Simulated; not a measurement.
# Tl2Zr4, a composed functional: a self-consistent calculation at fixed positions

Program: an electronic-structure code (development build), plane waves with its own PAW datasets. The cell is a known structure type with other elements put in, then strained and with its atoms displaced. It was generated, and needn't be a real material.

## Input

Lengths are in Å, energies in eV and positions fractional. Keys for the starting density, mixing and convergence are left out.

```yaml
crystal:
  lattice:
    - [-3.616895, 3.512229, 3.349442]
    - [3.370438, -3.446257, 2.992964]
    - [3.637576, 3.466938, -3.274168]
  atoms:
    - { symbol: Tl, position: [0.249989, 0.25486, 0.000132] }
    - { symbol: Tl, position: [0.75306, 0.736917, 0.005663] }
    - { symbol: Zr, position: [0.683176, 0.172936, 0.857501] }
    - { symbol: Zr, position: [0.17123, 0.304387, 0.496993] }
    - { symbol: Zr, position: [0.327983, 0.824133, 0.154268] }
    - { symbol: Zr, position: [0.830109, 0.677165, 0.496573] }
kpoints:
  mp_grid: { grid: [4, 4, 4], shift: [0.5, 0.0, 0.5] }
magnetization:
  spin_polarized: false
scf:
  occupations: { method: gaussian, width: 0.072 }
  lower_state_search: "off"
hamiltonian:
  pseudopotentials: { kind: paw }
  xc: { exchange: { b88: 0.14, pbe: 0.86 }, correlation: pbe }
basis:
  ecutwfc: 420
```

## Result

- Free energy: -39642.2245 eV per cell, -6607.0374 eV per atom (its zero depends on the PAW datasets)
- Energy extrapolated to zero smearing: -39642.2082 eV per cell
- Valence electrons: 74
- k-points at the start of the run: 32
- Spin: not polarised

Electrons near each atom are the smooth valence density's integral over a sphere (radii in Å: Tl 1.40, Zr 1.40). The spheres may overlap, only waves up to 11 Å⁻¹ are summed, and the values aren't ionic charges.

| Atom | Electrons |
|---|---|
| Tl 1 | 11.62 |
| Tl 2 | 11.63 |
| Zr 3 | 9.83 |
| Zr 4 | 9.83 |
| Zr 5 | 9.82 |
| Zr 6 | 9.82 |

Long-wave Fourier components of the smooth valence density, as its integral over the cell times exp(-iG·r), in electrons:

| h k l | d, Å | Re | Im |
|---|---|---|---|
| 0 0 1 | 4.957 | 12.9 | -1.13 |
| 1 -1 0 | 4.921 | 13.3 | -0.61 |
| 1 0 -1 | 4.887 | -0.52 | 0.23 |
| 1 0 0 | 4.738 | 0.88 | 0.24 |
| 0 1 -1 | 4.637 | -2.37 | -0.16 |
| 0 1 0 | 4.517 | 0.09 | -0.35 |
| 1 -1 -1 | 3.496 | -0.55 | 0.49 |
| 1 -1 1 | 3.489 | -1.07 | 0.19 |
| 1 1 -1 | 3.163 | 10.0 | 0.04 |
| 2 -1 -1 | 2.889 | -15.4 | 1.15 |
| 1 0 -2 | 2.880 | 15.9 | 0.17 |
| 2 -1 0 | 2.855 | 16.3 | -1.11 |
| 0 1 -2 | 2.824 | -15.9 | -1.02 |
| 1 0 1 | 2.788 | -15.1 | 0.66 |

This state isn't known to be the ground state.
